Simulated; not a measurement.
# Cu2As2O7, PBE: a self-consistent calculation at fixed positions

Program: an electronic-structure code (development build), plane waves with its own PAW datasets. The cell is strained, with displaced atoms. It was generated, and needn't be a real material.

## Input

Lengths are in Å, energies in eV and positions fractional. Keys for the starting density, mixing and convergence are left out.

```yaml
crystal:
  lattice:
    - [3.508688, 4.086815, 0.065303]
    - [3.605444, -4.16979, -0.026737]
    - [1.659752, -0.07043, -4.538497]
  atoms:
    - { symbol: Cu, position: [0.315917, 0.68874, 0.509815] }
    - { symbol: Cu, position: [0.670972, 0.310531, 0.506278] }
    - { symbol: As, position: [0.201343, 0.198328, 0.081894] }
    - { symbol: As, position: [0.799856, 0.790851, 0.895091] }
    - { symbol: O, position: [0.986142, 0.003113, 0.008828] }
    - { symbol: O, position: [0.417746, 0.406438, 0.752988] }
    - { symbol: O, position: [0.583619, 0.607154, 0.222598] }
    - { symbol: O, position: [0.384863, 0.054399, 0.294938] }
    - { symbol: O, position: [0.923589, 0.586052, 0.726069] }
    - { symbol: O, position: [0.615707, 0.924846, 0.704218] }
    - { symbol: O, position: [0.068774, 0.414721, 0.309776] }
kpoints:
  mp_grid: { grid: [4, 4, 4], shift: [0.0, 0.0, 0.5] }
magnetization:
  spin_polarized: true
scf:
  occupations: { method: gaussian, width: 0.1758 }
hamiltonian:
  pseudopotentials: { kind: paw }
  xc: pbe
total_charge: -1
basis:
  ecutwfc: 420
```

## Result

- Free energy: -26916.9158 eV per cell, -2446.9923 eV per atom (its zero depends on the PAW datasets)
- Energy extrapolated to zero smearing: -26916.8881 eV per cell
- Valence electrons: 111
- k-points at the start of the run: 32
- Spin: collinear
- Total spin moment of the cell: about 1.0 μB

Electrons near each atom are the smooth valence density's integral over a sphere (radii in Å: Cu 1.40, As 1.40, O 0.95). The spheres may overlap, only waves up to 11 Å⁻¹ are summed, and the values aren't ionic charges. The spin moments are the program's own, from other spheres that don't overlap.

| Atom | Electrons | Spin moment, μB |
|---|---|---|
| Cu 1 | 18.95 | 0.35 |
| Cu 2 | 18.91 | 0.35 |
| As 3 | 16.24 | 0.00 |
| As 4 | 16.94 | 0.00 |
| O 5 | 6.05 | 0.00 |
| O 6 | 5.79 | 0.06 |
| O 7 | 5.79 | 0.07 |
| O 8 | 5.75 | 0.03 |
| O 9 | 5.76 | 0.03 |
| O 10 | 5.85 | 0.03 |
| O 11 | 5.58 | 0.04 |

Long-wave Fourier components of the smooth valence density, as its integral over the cell times exp(-iG·r), in electrons:

| h k l | d, Å | Re | Im |
|---|---|---|---|
| 0 1 0 | 5.236 | -8.49 | 1.17 |
| 1 0 0 | 5.163 | -9.91 | 0.14 |
| 0 0 1 | 4.547 | -12.8 | 3.13 |
| 1 -1 0 | 4.127 | 6.68 | -0.58 |
| 0 1 1 | 4.034 | 5.94 | -1.56 |
| 1 0 1 | 3.926 | 6.32 | 0.50 |
| 1 1 0 | 3.347 | 2.94 | 0.14 |
| 1 1 1 | 3.275 | -52.6 | -2.28 |
| 1 -1 -1 | 3.091 | 43.4 | -0.71 |
| 1 0 -1 | 3.058 | 36.6 | 1.24 |
| 0 1 -1 | 3.039 | 32.3 | 1.67 |
| 1 -1 1 | 3.022 | 43.8 | 0.47 |
| 0 2 0 | 2.618 | -18.9 | -0.81 |
| 0 2 1 | 2.604 | -2.44 | -5.39 |

This state isn't known to be the ground state.
